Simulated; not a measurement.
# Ba2O6NH3, PBE: a self-consistent calculation at fixed positions

Program: an electronic-structure code (development build), plane waves with its own PAW datasets. The cell is strained, with displaced atoms. It was generated, and needn't be a real material.

## Input

Lengths are in Å, energies in eV and positions fractional. Keys for the starting density, mixing and convergence are left out.

```yaml
crystal:
  lattice:
    - [3.503372, 6.106412, -0.023504]
    - [-3.568927, 6.14426, -0.002938]
    - [-0.011323, -0.008405, 3.905881]
  atoms:
    - { symbol: Ba, position: [0.323833, 0.332374, 0.976523] }
    - { symbol: Ba, position: [0.670281, 0.672435, 0.992974] }
    - { symbol: O, position: [0.192865, 0.989624, 0.020903] }
    - { symbol: O, position: [0.009526, 0.805431, 0.005684] }
    - { symbol: O, position: [0.820744, 0.177814, 0.974181] }
    - { symbol: "N", position: [0.998779, 0.996143, 0.979153] }
    - { symbol: O, position: [0.453249, 0.552639, 0.519203] }
    - { symbol: O, position: [0.563043, 0.986883, 0.494988] }
    - { symbol: O, position: [0.001229, 0.441274, 0.507441] }
    - { symbol: H, position: [0.318315, 0.705201, 0.484142] }
    - { symbol: H, position: [0.70264, 0.998749, 0.503378] }
    - { symbol: H, position: [0.992908, 0.312745, 0.487122] }
kpoints:
  mp_grid: { grid: [3, 3, 5], shift: [0.5, 0.5, 0.5] }
magnetization:
  spin_polarized: false
scf:
  occupations: { method: fermi_dirac }
  lower_state_search: "off"
hamiltonian:
  pseudopotentials: { kind: paw }
  xc: pbe
basis:
  ecutwfc: 420
```

## Result

- Free energy: -15738.5569 eV per cell, -1311.5464 eV per atom (its zero depends on the PAW datasets)
- Energy extrapolated to zero smearing: -15738.5569 eV per cell
- Valence electrons: 64
- k-points at the start of the run: 23
- Spin: not polarised

Electrons near each atom are the smooth valence density's integral over a sphere (radii in Å: Ba 1.40, O 0.95, N 1.02, H 0.66). The spheres may overlap, only waves up to 11 Å⁻¹ are summed, and the values aren't ionic charges.

| Atom | Electrons |
|---|---|
| Ba 1 | 7.34 |
| Ba 2 | 7.35 |
| O 3 | 5.77 |
| O 4 | 5.81 |
| O 5 | 5.89 |
| N 6 | 6.13 |
| O 7 | 5.73 |
| O 8 | 5.74 |
| O 9 | 5.83 |
| H 10 | 0.91 |
| H 11 | 0.92 |
| H 12 | 1.12 |

Long-wave Fourier components of the smooth valence density, as its integral over the cell times exp(-iG·r), in electrons:

| h k l | d, Å | Re | Im |
|---|---|---|---|
| 0 1 0 | 6.153 | 2.25 | 1.16 |
| 1 1 0 | 6.125 | 1.36 | -0.41 |
| 1 0 0 | 6.096 | 2.51 | -0.06 |
| 0 0 1 | 3.906 | 11.1 | 2.02 |
| 1 2 0 | 3.553 | 6.60 | 2.77 |
| 1 -1 0 | 3.536 | 6.11 | 3.38 |
| 2 1 0 | 3.520 | 6.13 | -2.19 |
| 0 1 1 | 3.302 | 12.7 | -0.66 |
| 1 1 -1 | 3.300 | 11.9 | -0.28 |
| 1 0 -1 | 3.300 | 12.5 | -0.76 |
| 0 1 -1 | 3.293 | 10.5 | 1.66 |
| 1 1 1 | 3.287 | 10.6 | 1.50 |
| 1 0 1 | 3.278 | 11.0 | -1.17 |
| 0 2 0 | 3.077 | 8.64 | 1.30 |

This state isn't known to be the ground state.
